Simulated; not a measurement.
# Pd2Ga4Dy2, PBE: a self-consistent calculation at fixed positions

Program: an electronic-structure code (development build), plane waves with its own PAW datasets. The cell is a known structure type with other elements put in, then strained and with its atoms displaced. It was generated, and needn't be a real material.

## Input

Lengths are in Å, energies in eV and positions fractional. Keys for the starting density, mixing and convergence are left out.

```yaml
crystal:
  lattice:
    - [4.479337, -0.053184, -0.076241]
    - [2.300615, -5.14219, -0.052094]
    - [0.115114, -0.018411, -6.464538]
  atoms:
    - { symbol: Pd, position: [0.824583, 0.338999, 0.73668] }
    - { symbol: Pd, position: [0.180612, 0.546832, 0.258751] }
    - { symbol: Ga, position: [0.395066, 0.295857, 0.933804] }
    - { symbol: Ga, position: [0.616256, 0.799844, 0.474919] }
    - { symbol: Ga, position: [0.636916, 0.736099, 0.067587] }
    - { symbol: Ga, position: [0.364118, 0.255116, 0.577556] }
    - { symbol: Dy, position: [0.101513, 0.835864, 0.733331] }
    - { symbol: Dy, position: [0.867464, 0.160584, 0.253226] }
kpoints:
  mp_grid: { grid: [5, 4, 3], shift: [0.5, 0.5, 0.0] }
magnetization:
  spin_polarized: false
scf:
  occupations: { method: fermi_dirac }
  lower_state_search: "off"
hamiltonian:
  pseudopotentials: { kind: paw }
  xc: pbe
basis:
  ecutwfc: 420
```

## Result

- Free energy: -50285.6224 eV per cell, -6285.7028 eV per atom (its zero depends on the PAW datasets)
- Energy extrapolated to zero smearing: -50284.8418 eV per cell
- Valence electrons: 128
- k-points at the start of the run: 30
- Spin: not polarised

Electrons near each atom are the smooth valence density's integral over a sphere (radii in Å: Pd 1.40, Ga 1.40, Dy 1.40). The spheres may overlap, only waves up to 11 Å⁻¹ are summed, and the values aren't ionic charges.

| Atom | Electrons |
|---|---|
| Pd 1 | 17.53 |
| Pd 2 | 17.44 |
| Ga 3 | 12.36 |
| Ga 4 | 12.20 |
| Ga 5 | 11.99 |
| Ga 6 | 12.49 |
| Dy 7 | 18.06 |
| Dy 8 | 17.92 |

Long-wave Fourier components of the smooth valence density, as its integral over the cell times exp(-iG·r), in electrons:

| h k l | d, Å | Re | Im |
|---|---|---|---|
| 0 0 1 | 6.462 | -5.05 | 3.47 |
| 0 1 0 | 5.114 | -6.55 | -8.51 |
| 1 1 0 | 4.137 | 6.45 | 9.28 |
| 1 0 0 | 4.066 | 4.84 | 2.59 |
| 0 1 1 | 4.020 | -1.04 | 3.60 |
| 0 1 -1 | 4.001 | -11.0 | -4.81 |
| 1 1 1 | 3.539 | 8.90 | 7.69 |
| 1 0 1 | 3.488 | 3.13 | 1.47 |
| 1 1 -1 | 3.431 | -2.50 | -6.24 |
| 1 0 -1 | 3.396 | -7.40 | 1.91 |
| 0 0 2 | 3.231 | -23.9 | -7.97 |
| 1 2 0 | 2.744 | 16.9 | -16.8 |
| 0 1 2 | 2.738 | 7.38 | 7.66 |
| 0 1 -2 | 2.725 | 0.27 | 10.4 |

This state isn't known to be the ground state.
